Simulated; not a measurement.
# HSiGaCa, PBE: a self-consistent calculation at fixed positions

Program: an electronic-structure code (development build), plane waves with its own PAW datasets. The cell matches entry 4124017 of the Crystallography Open Database, at 1.023 times its volume per atom.

## Input

Lengths are in Å, energies in eV and positions fractional. Keys for the starting density, mixing and convergence are left out.

```yaml
crystal:
  lattice:
    - [4.121966, 0.0, 0.0]
    - [-2.060983, 3.569731, 0.0]
    - [0.0, 0.0, 4.798734]
  atoms:
    - { symbol: H, position: [0.6667, 0.3333, 0.925] }
    - { symbol: Si, position: [0.3333, 0.6667, 0.4337] }
    - { symbol: Ga, position: [0.6667, 0.3333, 0.5568] }
    - { symbol: Ca, position: [0.0, 0.0, 0.0] }
kpoints:
  mp_grid: { grid: [5, 5, 4], shift: [0.0, 0.0, 0.5] }
magnetization:
  spin_polarized: false
scf:
  occupations: { method: fermi_dirac }
  lower_state_search: "off"
hamiltonian:
  pseudopotentials: { kind: paw }
  xc: pbe
basis:
  ecutwfc: 420
```

## Result

- Free energy: -6253.0164 eV per cell, -1563.2541 eV per atom (its zero depends on the PAW datasets)
- Energy extrapolated to zero smearing: -6253.0148 eV per cell
- Valence electrons: 28
- k-points at the start of the run: 30
- Spin: not polarised

Electrons near each atom are the smooth valence density's integral over a sphere (radii in Å: H 0.66, Si 1.40, Ga 1.40, Ca 1.40). The spheres may overlap, only waves up to 11 Å⁻¹ are summed, and the values aren't ionic charges.

| Atom | Electrons |
|---|---|
| H 1 | 0.66 |
| Si 2 | 3.37 |
| Ga 3 | 12.25 |
| Ca 4 | 8.44 |

Long-wave Fourier components of the smooth valence density, as its integral over the cell times exp(-iG·r), in electrons:

| h k l | d, Å | Re | Im |
|---|---|---|---|
| 0 0 1 | 4.799 | -4.27 | 3.22 |
| 1 0 0 | 3.570 | 0.13 | 7.78 |
| 0 1 0 | 3.570 | 0.13 | -7.78 |
| 1 -1 0 | 3.570 | 0.12 | -7.78 |
| 0 1 1 | 2.864 | 12.9 | 4.42 |
| 0 1 -1 | 2.864 | 6.33 | 7.41 |
| 1 0 1 | 2.864 | 6.33 | -7.41 |
| 1 0 -1 | 2.864 | 12.9 | -4.42 |
| 1 -1 1 | 2.864 | 12.9 | 4.42 |
| 1 -1 -1 | 2.864 | 6.33 | 7.41 |
| 0 0 2 | 2.399 | 11.2 | -4.45 |
| 1 1 0 | 2.061 | 11.3 | 0.00 |
| 1 -2 0 | 2.061 | 11.3 | 0.00 |
| 2 -1 0 | 2.061 | 11.3 | 0.00 |

This state isn't known to be the ground state.
